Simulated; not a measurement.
# PtSnIr, PBE: a self-consistent calculation at fixed positions

Program: an electronic-structure code (development build), plane waves with its own PAW datasets. The cell is a known structure type with other elements put in, then strained and with its atoms displaced. It was generated, and needn't be a real material.

## Input

Lengths are in Å, energies in eV and positions fractional. Keys for the starting density, mixing and convergence are left out.

```yaml
crystal:
  lattice:
    - [0.003879, 3.047322, 3.04287]
    - [3.055281, -0.002107, 3.048856]
    - [3.054515, 3.052542, -0.001341]
  atoms:
    - { symbol: Pt, position: [0.452555, 0.523409, 0.457272] }
    - { symbol: Sn, position: [0.003863, 0.020222, 0.933724] }
    - { symbol: Ir, position: [0.274743, 0.219402, 0.210021] }
kpoints:
  mp_grid: { grid: [5, 5, 5], shift: [0.0, 0.5, 0.0] }
magnetization:
  spin_polarized: false
scf:
  occupations: { method: fermi_dirac }
  lower_state_search: "off"
hamiltonian:
  pseudopotentials: { kind: paw }
  xc: pbe
basis:
  ecutwfc: 420
```

## Result

- Free energy: -30482.2822 eV per cell, -10160.7607 eV per atom (its zero depends on the PAW datasets)
- Energy extrapolated to zero smearing: -30482.2499 eV per cell
- Valence electrons: 49
- k-points at the start of the run: 63
- Spin: not polarised

Electrons near each atom are the smooth valence density's integral over a sphere (radii in Å: Pt 1.40, Sn 1.40, Ir 1.40). The spheres may overlap, only waves up to 11 Å⁻¹ are summed, and the values aren't ionic charges.

| Atom | Electrons |
|---|---|
| Pt 1 | 17.10 |
| Sn 2 | 12.48 |
| Ir 3 | 16.30 |

Long-wave Fourier components of the smooth valence density, as its integral over the cell times exp(-iG·r), in electrons:

| h k l | d, Å | Re | Im |
|---|---|---|---|
| 0 1 0 | 3.525 | -0.89 | -10.6 |
| 0 0 1 | 3.524 | -0.67 | -10.6 |
| 1 1 1 | 3.522 | -5.65 | 8.34 |
| 1 0 0 | 3.516 | -4.37 | -15.1 |
| 0 1 1 | 3.053 | 9.69 | -0.69 |
| 1 0 1 | 3.051 | 6.81 | 8.15 |
| 1 1 0 | 3.046 | 8.89 | 0.05 |
| 1 1 2 | 2.159 | 15.6 | 11.5 |
| 0 1 -1 | 2.158 | 18.1 | -6.29 |
| 1 2 1 | 2.158 | 18.5 | 5.76 |
| 1 -1 0 | 2.157 | 18.3 | 1.50 |
| 1 0 -1 | 2.155 | 18.2 | -4.77 |
| 2 1 1 | 2.153 | 17.3 | 6.93 |
| 1 2 2 | 1.841 | 2.46 | -3.92 |

This state isn't known to be the ground state.
